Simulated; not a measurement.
# Mn8Ba8Ge8, PBE: a self-consistent calculation at fixed positions

Program: an electronic-structure code (development build), plane waves with its own PAW datasets. The cell is strained, with displaced atoms. It was generated, and needn't be a real material.

## Input

Lengths are in Å, energies in eV and positions fractional. Keys for the starting density, mixing and convergence are left out.

```yaml
crystal:
  lattice:
    - [8.858109, 0.093417, -0.109862]
    - [0.093417, 9.196825, -0.241994]
    - [-0.096679, -0.212955, 8.052478]
  atoms:
    - { symbol: Mn, position: [0.004012, 0.008985, 0.986324] }
    - { symbol: Mn, position: [0.990474, 0.46072, 0.997441] }
    - { symbol: Mn, position: [0.460397, 0.018392, 0.022067] }
    - { symbol: Mn, position: [0.48442, 0.506967, 0.973049] }
    - { symbol: Mn, position: [0.202894, 0.257379, 0.027943] }
    - { symbol: Mn, position: [0.235235, 0.776544, 0.021273] }
    - { symbol: Mn, position: [0.783595, 0.227642, 0.98983] }
    - { symbol: Mn, position: [0.723976, 0.734458, 0.983603] }
    - { symbol: Ba, position: [0.249018, 0.961458, 0.648531] }
    - { symbol: Ba, position: [0.265523, 0.499016, 0.663326] }
    - { symbol: Ba, position: [0.724531, 0.992702, 0.660569] }
    - { symbol: Ba, position: [0.763315, 0.504649, 0.671701] }
    - { symbol: Ba, position: [0.027986, 0.280608, 0.349053] }
    - { symbol: Ba, position: [0.001112, 0.757391, 0.306672] }
    - { symbol: Ba, position: [0.49799, 0.250282, 0.367218] }
    - { symbol: Ba, position: [0.505871, 0.700756, 0.343019] }
    - { symbol: Ge, position: [0.234929, 0.023949, 0.18748] }
    - { symbol: Ge, position: [0.281411, 0.51257, 0.223744] }
    - { symbol: Ge, position: [0.753898, 0.990069, 0.24607] }
    - { symbol: Ge, position: [0.757644, 0.52284, 0.174986] }
    - { symbol: Ge, position: [0.007385, 0.260164, 0.862587] }
    - { symbol: Ge, position: [0.009582, 0.749073, 0.790505] }
    - { symbol: Ge, position: [0.454508, 0.209797, 0.792238] }
    - { symbol: Ge, position: [0.512009, 0.761436, 0.816312] }
kpoints:
  mp_grid: { grid: [2, 2, 3], shift: [0.5, 0.5, 0.0] }
magnetization:
  spin_polarized: false
scf:
  occupations: { method: cold, width: 0.0516 }
  lower_state_search: "off"
hamiltonian:
  pseudopotentials: { kind: paw }
  xc: pbe
basis:
  ecutwfc: 420
```

## Result

- Free energy: -113137.1885 eV per cell, -4714.0495 eV per atom (its zero depends on the PAW datasets)
- Energy extrapolated to zero smearing: -113137.1889 eV per cell
- Valence electrons: 312
- k-points at the start of the run: 6
- Spin: not polarised

Electrons near each atom are the smooth valence density's integral over a sphere (radii in Å: Mn 1.40, Ba 1.40, Ge 1.40). The spheres may overlap, only waves up to 11 Å⁻¹ are summed, and the values aren't ionic charges.

| Atom | Electrons |
|---|---|
| Mn 1 | 14.18 |
| Mn 2 | 14.56 |
| Mn 3 | 14.12 |
| Mn 4 | 14.03 |
| Mn 5 | 14.50 |
| Mn 6 | 14.10 |
| Mn 7 | 14.16 |
| Mn 8 | 14.25 |
| Ba 9 | 7.43 |
| Ba 10 | 7.41 |
| Ba 11 | 7.40 |
| Ba 12 | 7.39 |
| Ba 13 | 7.43 |
| Ba 14 | 7.43 |
| Ba 15 | 7.39 |
| Ba 16 | 7.46 |
| Ge 17 | 13.06 |
| Ge 18 | 12.89 |
| Ge 19 | 12.71 |
| Ge 20 | 12.90 |
| Ge 21 | 13.63 |
| Ge 22 | 12.79 |
| Ge 23 | 12.79 |
| Ge 24 | 13.00 |

Long-wave Fourier components of the smooth valence density, as its integral over the cell times exp(-iG·r), in electrons:

| h k l | d, Å | Re | Im |
|---|---|---|---|
| 0 1 0 | 9.186 | 1.84 | -0.75 |
| 1 0 0 | 8.855 | 5.22 | -9.59 |
| 0 0 1 | 8.042 | 112 | -2.22 |
| 1 1 0 | 6.439 | -8.03 | -16.2 |
| 1 -1 0 | 6.313 | 8.44 | 6.75 |
| 0 1 -1 | 6.214 | 4.10 | -7.74 |
| 1 0 -1 | 6.025 | 17.0 | -0.98 |
| 0 1 1 | 5.900 | -0.96 | -5.48 |
| 1 0 1 | 5.885 | 8.70 | -7.28 |
| 1 1 -1 | 5.164 | -2.53 | -25.9 |
| 1 -1 1 | 5.013 | 6.29 | -0.79 |
| 1 -1 -1 | 4.920 | -0.99 | 10.2 |
| 1 1 1 | 4.899 | -1.98 | -31.6 |
| 0 2 0 | 4.593 | 0.81 | -7.64 |

This state isn't known to be the ground state.
